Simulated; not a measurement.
# Pd10In6, r2SCAN: a self-consistent calculation at fixed positions

Program: an electronic-structure code (development build), plane waves with its own PAW datasets. The cell matches entry 1539292 of the Crystallography Open Database, at 1.005 times its volume per atom.

## Input

Lengths are in Å, energies in eV and positions fractional. Keys for the starting density, mixing and convergence are left out.

```yaml
crystal:
  lattice:
    - [11.03923414, 0.0, 0.0]
    - [0.0, 5.60977416, 0.0]
    - [0.0, 0.0, 4.24639869]
  atoms:
    - { symbol: Pd, position: [0.23, 0.09, 0.0] }
    - { symbol: Pd, position: [0.77, 0.91, 0.0] }
    - { symbol: Pd, position: [0.73, 0.41, 0.0] }
    - { symbol: Pd, position: [0.27, 0.59, 0.0] }
    - { symbol: In, position: [0.15, 0.34, 0.5] }
    - { symbol: In, position: [0.85, 0.66, 0.5] }
    - { symbol: In, position: [0.65, 0.16, 0.5] }
    - { symbol: In, position: [0.35, 0.84, 0.5] }
    - { symbol: Pd, position: [0.0, 0.5, 0.0] }
    - { symbol: Pd, position: [0.5, 0.0, 0.0] }
    - { symbol: Pd, position: [0.39, 0.32, 0.5] }
    - { symbol: Pd, position: [0.61, 0.68, 0.5] }
    - { symbol: Pd, position: [0.89, 0.18, 0.5] }
    - { symbol: Pd, position: [0.11, 0.82, 0.5] }
    - { symbol: In, position: [0.0, 0.0, 0.0] }
    - { symbol: In, position: [0.5, 0.5, 0.0] }
kpoints:
  mp_grid: { grid: [2, 3, 4], shift: [0.5, 0.0, 0.0] }
magnetization:
  spin_polarized: false
scf:
  occupations: { method: fermi_dirac, width: 0.0709 }
  lower_state_search: "off"
hamiltonian:
  pseudopotentials: { kind: paw }
  xc: r2scan
basis:
  ecutwfc: 500
```

## Result

- Free energy: -103537.1985 eV per cell, -6471.0749 eV per atom (its zero depends on the PAW datasets)
- Energy extrapolated to zero smearing: -103537.1614 eV per cell
- Valence electrons: 258
- k-points at the start of the run: 6
- Spin: not polarised

Electrons near each atom are the smooth valence density's integral over a sphere (radii in Å: Pd 1.40, In 1.40). The spheres may overlap, only waves up to 11 Å⁻¹ are summed, and the values aren't ionic charges.

| Atom | Electrons |
|---|---|
| Pd 1 | 17.43 |
| Pd 2 | 17.43 |
| Pd 3 | 17.43 |
| Pd 4 | 17.43 |
| In 5 | 11.62 |
| In 6 | 11.62 |
| In 7 | 11.62 |
| In 8 | 11.62 |
| Pd 9 | 17.31 |
| Pd 10 | 17.31 |
| Pd 11 | 17.43 |
| Pd 12 | 17.43 |
| Pd 13 | 17.43 |
| Pd 14 | 17.43 |
| In 15 | 11.79 |
| In 16 | 11.79 |

Long-wave Fourier components of the smooth valence density, as its integral over the cell times exp(-iG·r), in electrons:

| h k l | d, Å | Re | Im |
|---|---|---|---|
| 2 0 0 | 5.520 | -9.46 | 0.00 |
| 1 1 0 | 5.001 | 3.67 | 0.00 |
| 1 -1 0 | 5.001 | 3.67 | 0.00 |
| 0 0 1 | 4.246 | 9.65 | 0.00 |
| 2 1 0 | 3.934 | 12.4 | 0.00 |
| 2 -1 0 | 3.934 | -12.4 | 0.00 |
| 2 0 1 | 3.366 | -6.47 | 0.00 |
| 2 0 -1 | 3.366 | -6.47 | 0.00 |
| 1 1 1 | 3.237 | -9.48 | 0.00 |
| 1 1 -1 | 3.237 | -9.48 | 0.00 |
| 1 -1 1 | 3.237 | -9.48 | 0.00 |
| 1 -1 -1 | 3.237 | -9.48 | 0.00 |
| 3 1 0 | 3.077 | -17.4 | 0.00 |
| 3 -1 0 | 3.077 | -17.4 | 0.00 |

This state isn't known to be the ground state.
